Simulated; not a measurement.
# Al4Th2, PBE: a self-consistent calculation at fixed positions

Program: an electronic-structure code (development build), plane waves with its own PAW datasets. The cell is strained, with displaced atoms. It was generated, and needn't be a real material.

## Input

Lengths are in Å, energies in eV and positions fractional. Keys for the starting density, mixing and convergence are left out.

```yaml
crystal:
  lattice:
    - [4.412621, 0.023632, -0.030035]
    - [-2.214332, 3.970257, 4.317694]
    - [2.157356, -3.842306, 4.170833]
  atoms:
    - { symbol: Al, position: [0.3119, 0.069532, 0.42531] }
    - { symbol: Al, position: [0.345791, 0.621024, 0.881089] }
    - { symbol: Al, position: [0.67764, 0.459182, 0.143647] }
    - { symbol: Al, position: [0.695872, 0.924574, 0.556808] }
    - { symbol: Th, position: [0.988326, 0.984061, 0.014832] }
    - { symbol: Th, position: [0.018292, 0.526435, 0.502901] }
kpoints:
  mp_grid: { grid: [5, 3, 3], shift: [0.0, 0.0, 0.5] }
magnetization:
  spin_polarized: false
scf:
  occupations: { method: fermi_dirac }
  lower_state_search: "off"
hamiltonian:
  pseudopotentials: { kind: paw }
  xc: pbe
basis:
  ecutwfc: 420
```

## Result

- Free energy: -28619.0002 eV per cell, -4769.8334 eV per atom (its zero depends on the PAW datasets)
- Energy extrapolated to zero smearing: -28618.9628 eV per cell
- Valence electrons: 36
- k-points at the start of the run: 23
- Spin: not polarised

Electrons near each atom are the smooth valence density's integral over a sphere (radii in Å: Al 1.40, Th 1.40). The spheres may overlap, only waves up to 11 Å⁻¹ are summed, and the values aren't ionic charges.

| Atom | Electrons |
|---|---|
| Al 1 | 2.24 |
| Al 2 | 2.18 |
| Al 3 | 2.12 |
| Al 4 | 2.33 |
| Th 5 | 8.46 |
| Th 6 | 8.50 |

Long-wave Fourier components of the smooth valence density, as the integral over the cell of the density times exp(-iG·r), in electrons:

| h k l | d, Å | Re | Im |
|---|---|---|---|
| 0 1 0 | 5.844 | 0.29 | 3.31 |
| 0 0 1 | 5.671 | -0.99 | -1.06 |
| 0 1 1 | 4.242 | 7.77 | -0.51 |
| 1 -1 0 | 3.937 | 0.26 | -0.46 |
| 0 1 -1 | 3.917 | 9.46 | 0.44 |
| 1 0 1 | 3.893 | 0.61 | 0.55 |
| 1 0 0 | 3.862 | 9.48 | -0.14 |
| 1 -1 1 | 3.826 | 8.53 | -0.69 |
| 0 2 0 | 2.922 | 7.70 | -0.65 |
| 1 -2 0 | 2.880 | 7.43 | 0.45 |
| 1 1 1 | 2.860 | 6.88 | -0.76 |
| 1 -1 -1 | 2.852 | 7.39 | 0.58 |
| 0 0 2 | 2.836 | 6.85 | -0.63 |
| 1 0 2 | 2.805 | 7.22 | -0.94 |

This state isn't known to be the ground state.
